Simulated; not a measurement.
# ScAs, r2SCAN: a self-consistent calculation at fixed positions

Program: an electronic-structure code (development build), plane waves with its own PAW datasets. The cell matches entry 9008711 of the Crystallography Open Database, at 0.988 times its volume per atom.

## Input

Lengths are in Å, energies in eV and positions fractional. Keys for the starting density, mixing and convergence are left out.

```yaml
crystal:
  lattice:
    - [0.0, 2.732447, 2.732447]
    - [2.732447, 0.0, 2.732447]
    - [2.732447, 2.732447, 0.0]
  atoms:
    - { symbol: Sc, position: [0.0, 0.0, 0.0] }
    - { symbol: As, position: [0.5, 0.5, 0.5] }
kpoints:
  mp_grid: { grid: [6, 6, 6], shift: [0.0, 0.0, 0.0] }
magnetization:
  spin_polarized: false
scf:
  occupations: { method: gaussian, width: 0.0594 }
  lower_state_search: "off"
hamiltonian:
  pseudopotentials: { kind: paw }
  xc: r2scan
basis:
  ecutwfc: 500
```

## Result

- Free energy: -7008.3766 eV per cell, -3504.1883 eV per atom (its zero depends on the PAW datasets)
- Energy extrapolated to zero smearing: -7008.3766 eV per cell
- Valence electrons: 26
- k-points at the start of the run: 16
- Spin: not polarised

Electrons near each atom are the smooth valence density's integral over a sphere (radii in Å: Sc 1.40, As 1.40). The spheres may overlap, only waves up to 11 Å⁻¹ are summed, and the values aren't ionic charges.

| Atom | Electrons |
|---|---|
| Sc 1 | 9.50 |
| As 2 | 14.37 |

Long-wave Fourier components of the smooth valence density, as its integral over the cell times exp(-iG·r), in electrons:

| h k l | d, Å | Re | Im |
|---|---|---|---|
| 0 0 1 | 3.155 | -3.96 | 0.00 |
| 0 1 0 | 3.155 | -3.96 | 0.00 |
| 1 0 0 | 3.155 | -3.96 | 0.00 |
| 1 1 1 | 3.155 | -3.96 | 0.00 |
| 0 1 1 | 2.732 | 15.2 | 0.00 |
| 1 0 1 | 2.732 | 15.2 | 0.00 |
| 1 1 0 | 2.732 | 15.2 | 0.00 |
| 0 1 -1 | 1.932 | 10.7 | 0.00 |
| 1 0 -1 | 1.932 | 10.7 | 0.00 |
| 1 1 2 | 1.932 | 10.7 | 0.00 |
| 1 2 1 | 1.932 | 10.7 | 0.00 |
| 1 -1 0 | 1.932 | 10.7 | 0.00 |
| 2 1 1 | 1.932 | 10.7 | 0.00 |
| 0 1 2 | 1.648 | -2.71 | 0.00 |

This state isn't known to be the ground state.
